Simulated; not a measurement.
# As2H, a composed functional: a self-consistent calculation at fixed positions

Program: an electronic-structure code (development build), plane waves with its own PAW datasets. The cell is a known structure type with other elements put in, at an estimated volume. It was generated, and needn't be a real material.

## Input

Lengths are in Å, energies in eV and positions fractional. Keys for the starting density, mixing and convergence are left out.

```yaml
crystal:
  lattice:
    - [2.532409, 1.703414, 0.0]
    - [2.532409, -1.703414, 0.0]
    - [0.485439, 0.0, -5.041504]
  atoms:
    - { symbol: As, position: [0.0, 0.0, 0.0] }
    - { symbol: As, position: [0.5, 0.5, 0.5] }
    - { symbol: H, position: [0.75, 0.75, 0.75] }
kpoints:
  mp_grid: { grid: [6, 6, 4], shift: [0.5, 0.5, 0.5] }
magnetization:
  spin_polarized: false
scf:
  occupations: { method: cold, width: 0.0237 }
  lower_state_search: "off"
hamiltonian:
  pseudopotentials: { kind: paw }
  xc: { exchange: r2scan, correlation: pbe }
basis:
  ecutwfc: 500
```

## Result

- Free energy: -9741.0273 eV per cell, -3247.0091 eV per atom (its zero depends on the PAW datasets)
- Energy extrapolated to zero smearing: -9741.0274 eV per cell
- Valence electrons: 31
- k-points at the start of the run: 42
- Spin: not polarised

Electrons near each atom are the smooth valence density's integral over a sphere (radii in Å: As 1.40, H 0.66). The spheres may overlap, only waves up to 11 Å⁻¹ are summed, and the values aren't ionic charges.

| Atom | Electrons |
|---|---|
| As 1 | 13.77 |
| As 2 | 13.77 |
| H 3 | 0.61 |

Long-wave Fourier components of the smooth valence density, as its integral over the cell times exp(-iG·r), in electrons:

| h k l | d, Å | Re | Im |
|---|---|---|---|
| 0 0 1 | 5.042 | 0.00 | 0.81 |
| 0 1 0 | 2.823 | 0.00 | 0.60 |
| 1 0 0 | 2.823 | 0.00 | 0.60 |
| 0 1 1 | 2.521 | 17.0 | 0.00 |
| 1 0 1 | 2.521 | 17.0 | 0.00 |
| 0 0 2 | 2.521 | 17.0 | 0.00 |
| 1 1 0 | 2.521 | 17.0 | 0.00 |
| 0 1 -1 | 2.409 | 17.5 | 0.00 |
| 1 0 -1 | 2.409 | 17.5 | 0.00 |
| 1 1 1 | 2.346 | 0.00 | -0.51 |
| 1 1 -1 | 2.173 | 0.00 | 0.50 |
| 0 1 2 | 1.932 | 0.00 | -0.36 |
| 1 0 2 | 1.932 | 0.00 | -0.36 |
| 1 1 2 | 1.875 | 13.6 | 0.00 |

This state isn't known to be the ground state.
